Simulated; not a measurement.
# HC, a composed functional: a self-consistent calculation at fixed positions

Program: an electronic-structure code (development build), plane waves with its own PAW datasets. The cell is a known structure type with other elements put in, then strained and with its atoms displaced. It was generated, and needn't be a real material.

## Input

Lengths are in Å, energies in eV and positions fractional. Keys for the starting density, mixing and convergence are left out.

```yaml
crystal:
  lattice:
    - [2.404169, 0.017655, -0.029639]
    - [-1.186795, 2.037895, -0.010167]
    - [-0.029005, -0.028235, 2.343535]
  atoms:
    - { symbol: H, position: [0.020557, 0.051285, 0.029359] }
    - { symbol: C, position: [0.639815, 0.336844, 0.544724] }
kpoints:
  mp_grid: { grid: [8, 9, 8], shift: [0.0, 0.0, 0.0] }
magnetization:
  spin_polarized: false
scf:
  occupations: { method: fermi_dirac }
  lower_state_search: "off"
hamiltonian:
  pseudopotentials: { kind: paw }
  xc: { exchange: { slater: 0.11, rpbe: 0.89 }, correlation: lyp }
basis:
  ecutwfc: 420
```

## Result

- Free energy: -260.8359 eV per cell, -130.4179 eV per atom (its zero depends on the PAW datasets)
- Energy extrapolated to zero smearing: -260.8273 eV per cell
- Valence electrons: 5
- k-points at the start of the run: 290
- Spin: not polarised

Electrons near each atom are the smooth valence density's integral over a sphere (radii in Å: H 0.66, C 1.06). The spheres may overlap, only waves up to 11 Å⁻¹ are summed, and the values aren't ionic charges.

| Atom | Electrons |
|---|---|
| H 1 | 0.54 |
| C 2 | 3.28 |

Long-wave Fourier components of the smooth valence density, as the integral over the cell of the density times exp(-iG·r), in electrons:

| h k l | d, Å | Re | Im |
|---|---|---|---|
| 0 0 1 | 2.342 | -1.05 | 0.35 |
| 1 0 0 | 2.086 | -0.41 | 0.87 |
| 1 -1 0 | 2.060 | -0.03 | -1.04 |
| 0 1 0 | 2.046 | -0.26 | -1.11 |
| 1 0 -1 | 1.584 | 0.65 | -0.30 |
| 0 1 -1 | 1.560 | 0.34 | 0.44 |
| 1 -1 -1 | 1.554 | 0.22 | 0.55 |
| 1 -1 1 | 1.540 | 0.46 | 0.38 |
| 1 0 1 | 1.532 | 0.35 | -0.47 |
| 0 1 1 | 1.523 | 0.49 | 0.20 |
| 2 -1 0 | 1.202 | 0.21 | 0.04 |
| 1 1 0 | 1.194 | 0.21 | -0.03 |
| 1 -2 0 | 1.179 | 0.21 | 0.08 |
| 0 0 2 | 1.171 | 0.17 | -0.08 |

This state isn't known to be the ground state.
